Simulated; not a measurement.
# Na2H2I2, PBEsol: a self-consistent calculation at fixed positions

Program: an electronic-structure code (development build), plane waves with its own PAW datasets. The cell is a known structure type with other elements put in, at an estimated volume. It was generated, and needn't be a real material.

## Input

Lengths are in Å, energies in eV and positions fractional. Keys for the starting density, mixing and convergence are left out.

```yaml
crystal:
  lattice:
    - [4.126291, 0.0, 0.0]
    - [0.0, 4.126291, 0.0]
    - [0.0, 0.0, 7.97693]
  atoms:
    - { symbol: Na, position: [0.0, 0.5, 0.2] }
    - { symbol: Na, position: [0.5, 0.0, 0.8] }
    - { symbol: H, position: [0.0, 0.0, 0.0] }
    - { symbol: H, position: [0.5, 0.5, 0.0] }
    - { symbol: I, position: [0.0, 0.5, 0.7] }
    - { symbol: I, position: [0.5, 0.0, 0.3] }
kpoints:
  mp_grid: { grid: [4, 4, 3], shift: [0.0, 0.0, 0.0] }
magnetization:
  spin_polarized: false
scf:
  occupations: { method: methfessel_paxton, width: 0.0643 }
  lower_state_search: "off"
hamiltonian:
  pseudopotentials: { kind: paw }
  xc: pbesol
basis:
  ecutwfc: 420
```

## Result

- Free energy: -17847.5092 eV per cell, -2974.5849 eV per atom (its zero depends on the PAW datasets)
- Energy extrapolated to zero smearing: -17847.5091 eV per cell
- Valence electrons: 54
- k-points at the start of the run: 12
- Spin: not polarised

Electrons near each atom are the smooth valence density's integral over a sphere (radii in Å: Na 1.40, H 0.66, I 1.40). The spheres may overlap, only waves up to 11 Å⁻¹ are summed, and the values aren't ionic charges.

| Atom | Electrons |
|---|---|
| Na 1 | 8.28 |
| Na 2 | 8.28 |
| H 3 | 0.48 |
| H 4 | 0.48 |
| I 5 | 15.07 |
| I 6 | 15.07 |

Long-wave Fourier components of the smooth valence density, as its integral over the cell times exp(-iG·r), in electrons:

| h k l | d, Å | Re | Im |
|---|---|---|---|
| 0 0 1 | 7.977 | -2.53 | 0.00 |
| 0 0 2 | 3.989 | -30.3 | 0.00 |
| 0 1 1 | 3.665 | 0.00 | -8.84 |
| 0 1 -1 | 3.665 | 0.00 | 8.84 |
| 1 0 1 | 3.665 | 0.00 | 8.84 |
| 1 0 -1 | 3.665 | 0.00 | -8.84 |
| 1 1 0 | 2.918 | -31.5 | 0.00 |
| 1 -1 0 | 2.918 | -31.5 | 0.00 |
| 0 1 2 | 2.868 | 0.00 | 19.1 |
| 0 1 -2 | 2.868 | 0.00 | -19.1 |
| 1 0 2 | 2.868 | 0.00 | -19.1 |
| 1 0 -2 | 2.868 | 0.00 | 19.1 |
| 1 1 1 | 2.740 | 2.90 | 0.00 |
| 1 1 -1 | 2.740 | 2.90 | 0.00 |

This state isn't known to be the ground state.
